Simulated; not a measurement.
# As6TlCs3, a composed functional: a self-consistent calculation at fixed positions

Program: an electronic-structure code (development build), plane waves with its own PAW datasets. The cell is a known structure type with other elements put in, at an estimated volume. It was generated, and needn't be a real material.

## Input

Lengths are in Å, energies in eV and positions fractional. Keys for the starting density, mixing and convergence are left out.

```yaml
crystal:
  lattice:
    - [0.0, 7.2907, 0.0]
    - [7.2907, 0.0, 0.0]
    - [3.64535, 3.64535, -5.175431]
  atoms:
    - { symbol: As, position: [0.0, 0.29, 0.0] }
    - { symbol: As, position: [0.29, 0.0, 0.0] }
    - { symbol: As, position: [0.0, 0.71, 0.0] }
    - { symbol: As, position: [0.71, 0.0, 0.0] }
    - { symbol: Tl, position: [0.0, 0.0, 0.0] }
    - { symbol: As, position: [0.21, 0.21, 0.58] }
    - { symbol: As, position: [0.79, 0.79, 0.42] }
    - { symbol: Cs, position: [0.5, 0.5, 0.0] }
    - { symbol: Cs, position: [0.75, 0.25, 0.5] }
    - { symbol: Cs, position: [0.25, 0.75, 0.5] }
kpoints:
  mp_grid: { grid: [3, 3, 4], shift: [0.0, 0.0, 0.0] }
magnetization:
  spin_polarized: false
scf:
  occupations: { method: fermi_dirac, width: 0.0212 }
  lower_state_search: "off"
hamiltonian:
  pseudopotentials: { kind: paw }
  xc: { exchange: b88, correlation: lyp }
basis:
  ecutwfc: 420
```

## Result

- Free energy: -57718.0574 eV per cell, -5771.8057 eV per atom (its zero depends on the PAW datasets)
- Energy extrapolated to zero smearing: -57718.0506 eV per cell
- Valence electrons: 130
- k-points at the start of the run: 14
- Spin: not polarised

Electrons near each atom are the smooth valence density's integral over a sphere (radii in Å: As 1.40, Tl 1.40, Cs 1.40). The spheres may overlap, only waves up to 11 Å⁻¹ are summed, and the values aren't ionic charges.

| Atom | Electrons |
|---|---|
| As 1 | 14.50 |
| As 2 | 14.50 |
| As 3 | 14.50 |
| As 4 | 14.50 |
| Tl 5 | 13.46 |
| As 6 | 14.38 |
| As 7 | 14.38 |
| Cs 8 | 6.73 |
| Cs 9 | 6.81 |
| Cs 10 | 6.81 |

Long-wave Fourier components of the smooth valence density, as its integral over the cell times exp(-iG·r), in electrons:

| h k l | d, Å | Re | Im |
|---|---|---|---|
| 0 1 0 | 5.960 | 30.9 | 0.00 |
| 0 1 1 | 5.960 | 30.9 | 0.00 |
| 1 0 0 | 5.960 | 30.9 | 0.00 |
| 1 0 1 | 5.960 | 30.9 | 0.00 |
| 0 0 1 | 5.175 | 33.0 | 0.00 |
| 1 1 1 | 5.155 | 17.0 | 0.00 |
| 1 -1 0 | 5.155 | 17.0 | 0.00 |
| 1 1 0 | 3.652 | -10.5 | 0.00 |
| 1 1 2 | 3.652 | -10.5 | 0.00 |
| 1 -1 1 | 3.652 | -10.5 | 0.00 |
| 1 -1 -1 | 3.652 | -10.5 | 0.00 |
| 0 2 1 | 3.645 | 45.8 | 0.00 |
| 2 0 1 | 3.645 | 45.8 | 0.00 |
| 0 1 2 | 3.119 | 5.09 | 0.00 |

This state isn't known to be the ground state.
